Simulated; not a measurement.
# As8Y4, r2SCAN: a self-consistent calculation at fixed positions

Program: an electronic-structure code (development build), plane waves with its own PAW datasets. The cell is disordered. It was generated, and needn't be a real material.

## Input

Lengths are in Å, energies in eV and positions fractional. Keys for the starting density, mixing and convergence are left out.

```yaml
crystal:
  lattice:
    - [7.315887, -0.139582, -0.783204]
    - [-1.997234, 6.149646, -0.568734]
    - [-1.659617, -0.793557, 7.901354]
  atoms:
    - { symbol: As, position: [0.773332, 0.773145, 0.999571] }
    - { symbol: As, position: [0.541829, 0.125397, 0.708446] }
    - { symbol: As, position: [0.791353, 0.592503, 0.687374] }
    - { symbol: As, position: [0.910785, 0.282734, 0.979874] }
    - { symbol: "Y", position: [0.336389, 0.490067, 0.699057] }
    - { symbol: "Y", position: [0.514714, 0.773213, 0.385091] }
    - { symbol: "Y", position: [0.936877, 0.582542, 0.336226] }
    - { symbol: "Y", position: [0.272677, 0.156114, 0.215183] }
    - { symbol: As, position: [0.167049, 0.68246, 0.972453] }
    - { symbol: As, position: [0.639702, 0.07969, 0.127577] }
    - { symbol: As, position: [0.956115, 0.08794, 0.413838] }
    - { symbol: As, position: [0.161333, 0.92145, 0.717456] }
kpoints:
  mp_grid: { grid: [3, 3, 3], shift: [0.0, 0.5, 0.0] }
magnetization:
  spin_polarized: false
scf:
  occupations: { method: gaussian, width: 0.0185 }
  lower_state_search: "off"
hamiltonian:
  pseudopotentials: { kind: paw }
  xc: r2scan
basis:
  ecutwfc: 500
```

## Result

- Free energy: -54358.5536 eV per cell, -4529.8795 eV per atom (its zero depends on the PAW datasets)
- Energy extrapolated to zero smearing: -54358.5529 eV per cell
- Valence electrons: 164
- k-points at the start of the run: 14
- Spin: not polarised

Electrons near each atom are the smooth valence density's integral over a sphere (radii in Å: As 1.40, Y 1.40). The spheres may overlap, only waves up to 11 Å⁻¹ are summed, and the values aren't ionic charges.

| Atom | Electrons |
|---|---|
| As 1 | 13.83 |
| As 2 | 13.84 |
| As 3 | 13.86 |
| As 4 | 13.85 |
| Y 5 | 8.66 |
| Y 6 | 8.69 |
| Y 7 | 8.68 |
| Y 8 | 8.65 |
| As 9 | 13.89 |
| As 10 | 13.92 |
| As 11 | 13.95 |
| As 12 | 13.85 |

Long-wave Fourier components of the smooth valence density, as its integral over the cell times exp(-iG·r), in electrons:

| h k l | d, Å | Re | Im |
|---|---|---|---|
| 0 0 1 | 7.512 | 14.5 | 12.4 |
| 1 0 0 | 6.512 | 15.7 | 16.0 |
| 1 0 -1 | 6.143 | -1.34 | 12.1 |
| 0 1 0 | 5.991 | 16.7 | 8.22 |
| 1 -1 0 | 5.547 | -13.3 | -6.37 |
| 0 1 -1 | 5.330 | 7.72 | 14.3 |
| 1 -1 -1 | 4.673 | -45.3 | 8.38 |
| 1 -1 1 | 4.278 | 5.37 | 3.52 |
| 0 1 1 | 4.227 | -11.0 | -7.81 |
| 1 0 1 | 4.222 | 13.0 | 3.03 |
| 1 1 -1 | 3.986 | -3.84 | 6.55 |
| 1 0 -2 | 3.926 | 19.5 | -7.07 |
| 1 1 0 | 3.769 | -6.28 | 3.91 |
| 0 0 2 | 3.756 | -3.26 | -7.45 |

This state isn't known to be the ground state.
